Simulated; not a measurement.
# Cu3Se4Sb, PBE +U: a self-consistent calculation at fixed positions

Program: an electronic-structure code (development build), plane waves with its own PAW datasets. The cell is a crystal's, with a point defect. It was generated, and needn't be a real material.

## Input

Lengths are in Å, energies in eV and positions fractional. Keys for the starting density, mixing and convergence are left out.

```yaml
crystal:
  lattice:
    - [0.056063, 5.763896, 0.071303]
    - [5.784672, 0.056063, -0.094544]
    - [3.014771, 2.838783, -5.673205]
  atoms:
    - { symbol: Cu, position: [0.49206, 0.495891, 0.005259] }
    - { symbol: Se, position: [0.746628, 0.250392, 0.506675] }
    - { symbol: Cu, position: [0.259784, 0.754725, 0.492804] }
    - { symbol: Sb, position: [0.000935, 0.989809, 0.998213] }
    - { symbol: Se, position: [0.391039, 0.387275, 0.73627] }
    - { symbol: Se, position: [0.606465, 0.118353, 0.26134] }
    - { symbol: Cu, position: [0.872716, 0.876319, 0.733351] }
    - { symbol: Se, position: [0.118759, 0.610854, 0.268214] }
kpoints:
  mp_grid: { grid: [4, 4, 3], shift: [0.0, 0.5, 0.0] }
magnetization:
  spin_polarized: true
scf:
  occupations: { method: fermi_dirac }
hamiltonian:
  pseudopotentials: { kind: paw }
  xc: pbe
  hubbard:
    projectors: atomic
    sites: [{ species: Cu, l: d, u_eff: 4.58 }]
    double_counting: amf
total_charge: 1
basis:
  ecutwfc: 420
```

## Result

- Free energy: -48242.7050 eV per cell, -6030.3381 eV per atom (its zero depends on the PAW datasets)
- Energy extrapolated to zero smearing: -48242.6488 eV per cell
- Valence electrons: 135
- k-points at the start of the run: 24
- Spin: collinear, with every site's spin moment under 0.01 μB

Electrons near each atom are the smooth valence density's integral over a sphere (radii in Å: Cu 1.40, Se 1.40, Sb 1.40). The spheres may overlap, only waves up to 11 Å⁻¹ are summed, and the values aren't ionic charges.

| Atom | Electrons |
|---|---|
| Cu 1 | 18.32 |
| Se 2 | 14.94 |
| Cu 3 | 18.44 |
| Sb 4 | 13.05 |
| Se 5 | 15.00 |
| Se 6 | 14.98 |
| Cu 7 | 18.38 |
| Se 8 | 15.07 |

Long-wave Fourier components of the smooth valence density, as its integral over the cell times exp(-iG·r), in electrons:

| h k l | d, Å | Re | Im |
|---|---|---|---|
| 0 0 1 | 5.658 | -7.16 | 2.73 |
| 0 1 1 | 5.220 | -7.72 | -1.13 |
| 1 0 0 | 5.188 | -5.81 | -1.55 |
| 1 0 1 | 5.082 | -10.2 | 5.25 |
| 0 1 0 | 5.080 | -3.27 | 6.42 |
| 1 1 1 | 4.123 | -5.27 | 3.16 |
| 1 -1 0 | 4.041 | 1.76 | -0.41 |
| 1 -1 -1 | 3.354 | 51.4 | -50.1 |
| 1 1 2 | 3.341 | 53.5 | -49.2 |
| 1 1 0 | 3.323 | 49.9 | 49.9 |
| 1 -1 1 | 3.226 | 49.7 | 48.0 |
| 0 1 2 | 3.208 | -9.07 | 1.15 |
| 1 0 -1 | 3.193 | 0.23 | -0.13 |
| 1 0 2 | 3.120 | -3.84 | -6.33 |

This state isn't known to be the ground state.
